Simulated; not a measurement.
# O4PB, PBEsol: a self-consistent calculation at fixed positions

Program: an electronic-structure code (development build), plane waves with its own PAW datasets. The cell is a known structure type with other elements put in, at an estimated volume. It was generated, and needn't be a real material.

## Input

Lengths are in Å, energies in eV and positions fractional. Keys for the starting density, mixing and convergence are left out.

```yaml
crystal:
  lattice:
    - [0.0, 4.347851, 0.0]
    - [4.347851, 0.0, 0.0]
    - [2.173925, 2.173925, -3.316987]
  atoms:
    - { symbol: O, position: [0.40589, 0.29022, 0.73524] }
    - { symbol: O, position: [0.70978, 0.14113, 0.26476] }
    - { symbol: O, position: [0.85887, 0.97454, 0.73524] }
    - { symbol: O, position: [0.02546, 0.59411, 0.26476] }
    - { symbol: P, position: [0.0, 0.0, 0.0] }
    - { symbol: B, position: [0.75, 0.25, 0.5] }
kpoints:
  mp_grid: { grid: [5, 5, 5], shift: [0.0, 0.0, 0.5] }
magnetization:
  spin_polarized: false
scf:
  occupations: { method: fermi_dirac }
  lower_state_search: "off"
hamiltonian:
  pseudopotentials: { kind: paw }
  xc: pbesol
basis:
  ecutwfc: 420
```

## Result

- Free energy: -3139.4351 eV per cell, -523.2392 eV per atom (its zero depends on the PAW datasets)
- Energy extrapolated to zero smearing: -3139.4351 eV per cell
- Valence electrons: 32
- k-points at the start of the run: 21
- Spin: not polarised

Electrons near each atom are the smooth valence density's integral over a sphere (radii in Å: O 0.95, P 1.39, B 1.15). The spheres may overlap, only waves up to 11 Å⁻¹ are summed, and the values aren't ionic charges.

| Atom | Electrons |
|---|---|
| O 1 | 5.94 |
| O 2 | 5.94 |
| O 3 | 5.94 |
| O 4 | 5.94 |
| P 5 | 7.93 |
| B 6 | 5.54 |

Long-wave Fourier components of the smooth valence density, as its integral over the cell times exp(-iG·r), in electrons:

| h k l | d, Å | Re | Im |
|---|---|---|---|
| 0 1 0 | 3.636 | 4.70 | -6.50 |
| 0 1 1 | 3.636 | 4.70 | 6.50 |
| 1 0 0 | 3.636 | 4.70 | 6.50 |
| 1 0 1 | 3.636 | 4.70 | -6.50 |
| 0 0 1 | 3.317 | -1.24 | 0.00 |
| 1 1 1 | 3.074 | -1.09 | 0.00 |
| 1 -1 0 | 3.074 | -1.09 | 0.00 |
| 1 1 2 | 2.255 | 1.37 | -11.7 |
| 1 -1 1 | 2.255 | 1.37 | 11.7 |
| 1 -1 -1 | 2.255 | 1.37 | -11.7 |
| 1 1 0 | 2.255 | 1.37 | 11.7 |
| 0 2 1 | 2.174 | -7.98 | 0.00 |
| 2 0 1 | 2.174 | -7.98 | 0.00 |
| 0 1 2 | 1.971 | -1.66 | 2.10 |

This state isn't known to be the ground state.
